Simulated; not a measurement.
# Sn4O12Ba4, PBE +U: a self-consistent calculation at fixed positions

Program: an electronic-structure code (development build), plane waves with its own PAW datasets. The cell is a crystal's, with a point defect. It was generated, and needn't be a real material.

## Input

Lengths are in Å, energies in eV and positions fractional. Keys for the starting density, mixing and convergence are left out.

```yaml
crystal:
  lattice:
    - [4.10475323, 4.10475323, 0.0]
    - [-4.10475323, 4.10475323, 0.0]
    - [0.0, 0.0, 8.20950646]
  atoms:
    - { symbol: Sn, position: [0.0, 0.0, 0.0] }
    - { symbol: Sn, position: [0.0, 0.0, 0.5] }
    - { symbol: Sn, position: [0.5, 0.5, 0.015146102] }
    - { symbol: Sn, position: [0.5, 0.5, 0.484853898] }
    - { symbol: O, position: [0.25, 0.75, 0.0] }
    - { symbol: O, position: [0.25, 0.75, 0.5] }
    - { symbol: O, position: [0.75, 0.25, 0.0] }
    - { symbol: O, position: [0.75, 0.25, 0.5] }
    - { symbol: O, position: [0.25, 0.25, 0.0] }
    - { symbol: O, position: [0.25, 0.25, 0.5] }
    - { symbol: O, position: [0.75, 0.75, 0.0] }
    - { symbol: O, position: [0.75, 0.75, 0.5] }
    - { symbol: O, position: [0.0, 0.0, 0.25] }
    - { symbol: O, position: [0.0, 0.0, 0.75] }
    - { symbol: O, position: [0.5, 0.5, 0.25] }
    - { symbol: O, position: [0.5, 0.5, 0.75], spin: 1.0 }
    - { symbol: Ba, position: [0.5, 0.0, 0.25] }
    - { symbol: Ba, position: [0.5, 0.0, 0.75] }
    - { symbol: Ba, position: [0.0, 0.5, 0.25] }
    - { symbol: Ba, position: [0.0, 0.5, 0.75] }
kpoints:
  mp_grid: { grid: [3, 3, 3], shift: [0.0, 0.0, 0.5] }
magnetization:
  spin_polarized: true
scf:
  occupations: { method: fermi_dirac, width: 0.0215 }
hamiltonian:
  pseudopotentials: { kind: paw }
  xc: pbe
  hubbard:
    projectors: all-electron-ortho-atomic
    sites: [{ species: O, l: p, u_eff: 6.99 }]
basis:
  ecutwfc: 420
total_charge: 1
```

## Result

- Free energy: -54702.1354 eV per cell, -2735.1068 eV per atom (its zero depends on the PAW datasets)
- Energy extrapolated to zero smearing: -54702.1354 eV per cell
- Valence electrons: 167
- k-points at the start of the run: 14 (the crystal's symmetry wasn't imposed)
- Spin: collinear
- Total spin moment of the cell: about 1.0 μB

Electrons near each atom are the smooth valence density's integral over a sphere (radii in Å: Sn 1.40, O 0.95, Ba 1.40). The spheres may overlap, only waves up to 11 Å⁻¹ are summed, and the values aren't ionic charges. The spin moments are the program's own, from other spheres that don't overlap.

| Atom | Electrons | Spin moment, μB |
|---|---|---|
| Sn 1 | 12.65 | 0.00 |
| Sn 2 | 12.65 | 0.00 |
| Sn 3 | 12.72 | 0.00 |
| Sn 4 | 12.72 | 0.00 |
| O 5 | 5.81 | 0.00 |
| O 6 | 5.81 | 0.00 |
| O 7 | 5.81 | 0.00 |
| O 8 | 5.81 | 0.00 |
| O 9 | 5.81 | 0.01 |
| O 10 | 5.81 | 0.01 |
| O 11 | 5.81 | 0.01 |
| O 12 | 5.81 | 0.01 |
| O 13 | 5.81 | 0.00 |
| O 14 | 5.81 | 0.00 |
| O 15 | 5.92 | 0.00 |
| O 16 | 5.51 | 0.83 |
| Ba 17 | 7.36 | 0.00 |
| Ba 18 | 7.35 | 0.01 |
| Ba 19 | 7.36 | 0.00 |
| Ba 20 | 7.35 | 0.01 |

Long-wave Fourier components of the smooth valence density, as its integral over the cell times exp(-iG·r), in electrons:

| h k l | d, Å | Re | Im |
|---|---|---|---|
| 0 0 1 | 8.210 | 0.00 | -2.57 |
| 0 1 0 | 5.805 | 0.32 | 0.00 |
| 1 0 0 | 5.805 | 0.32 | 0.00 |
| 0 1 1 | 4.740 | 0.00 | 2.28 |
| 0 1 -1 | 4.740 | 0.00 | -2.28 |
| 1 0 1 | 4.740 | 0.00 | 2.28 |
| 1 0 -1 | 4.740 | 0.00 | -2.28 |
| 0 0 2 | 4.105 | 39.2 | 0.00 |
| 1 1 0 | 4.105 | 39.0 | 0.00 |
| 1 -1 0 | 4.105 | 38.8 | 0.00 |
| 1 1 1 | 3.671 | 0.00 | -1.93 |
| 1 1 -1 | 3.671 | 0.00 | 1.93 |
| 1 -1 1 | 3.671 | 0.00 | -2.07 |
| 1 -1 -1 | 3.671 | 0.00 | 2.07 |

This state isn't known to be the ground state.
